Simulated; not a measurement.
# V2P2, PBE +U: a self-consistent calculation at fixed positions

Program: an electronic-structure code (development build), plane waves with its own PAW datasets. The cell is a known structure type with other elements put in, at an estimated volume. It was generated, and needn't be a real material.

## Input

Lengths are in Å, energies in eV and positions fractional. Keys for the starting density, mixing and convergence are left out.

```yaml
crystal:
  lattice:
    - [2.50570983, 2.50570983, 0.0]
    - [-2.50570983, 2.50570983, 0.0]
    - [0.0, 0.0, 5.01141965]
  atoms:
    - { symbol: V, position: [0.0, 0.0, 0.0], spin: 2.0 }
    - { symbol: V, position: [0.5, 0.5, 0.5], spin: 2.0 }
    - { symbol: P, position: [0.0, 0.0, 0.5] }
    - { symbol: P, position: [0.5, 0.5, 0.0] }
kpoints:
  mp_grid: { grid: [5, 5, 4], shift: [0.5, 0.5, 0.0] }
magnetization:
  spin_polarized: true
scf:
  occupations: { method: fermi_dirac }
hamiltonian:
  pseudopotentials: { kind: paw }
  xc: pbe
  hubbard:
    projectors: all-electron-ortho-atomic
    sites: [{ species: V, l: d, u_eff: 5.1 }]
basis:
  ecutwfc: 420
```

## Result

- Free energy: -7330.2390 eV per cell, -1832.5597 eV per atom (its zero depends on the PAW datasets)
- Energy extrapolated to zero smearing: -7330.2200 eV per cell
- Valence electrons: 36
- k-points at the start of the run: 51 (the crystal's symmetry wasn't imposed)
- Spin: collinear
- Total spin moment of the cell: about 4.2 μB

Electrons near each atom are the smooth valence density's integral over a sphere (radii in Å: V 1.40, P 1.39). The spheres may overlap, only waves up to 11 Å⁻¹ are summed, and the values aren't ionic charges. The spin moments are the program's own, from other spheres that don't overlap.

| Atom | Electrons | Spin moment, μB |
|---|---|---|
| V 1 | 12.14 | 2.08 |
| V 2 | 12.14 | 2.08 |
| P 3 | 4.84 | -0.23 |
| P 4 | 4.84 | -0.23 |

Long-wave Fourier components of the smooth valence density, as the integral over the cell of the density times exp(-iG·r), in electrons:

| h k l | d, Å | Re | Im |
|---|---|---|---|
| 0 1 1 | 2.893 | 12.8 | 0.00 |
| 0 1 -1 | 2.893 | 12.8 | 0.00 |
| 1 0 1 | 2.893 | 12.8 | 0.00 |
| 1 0 -1 | 2.893 | 12.8 | 0.00 |
| 1 1 0 | 2.506 | 16.6 | 0.00 |
| 1 -1 0 | 2.506 | 16.6 | 0.00 |
| 0 0 2 | 2.506 | 16.7 | 0.00 |
| 1 1 1 | 2.241 | -0.13 | 0.00 |
| 1 1 -1 | 2.241 | -0.13 | 0.00 |
| 1 -1 1 | 2.241 | 0.13 | 0.00 |
| 1 -1 -1 | 2.241 | 0.13 | 0.00 |
| 0 2 0 | 1.772 | 9.91 | 0.00 |
| 2 0 0 | 1.772 | 9.91 | 0.00 |
| 1 1 2 | 1.772 | 9.91 | 0.00 |

This state isn't known to be the ground state.
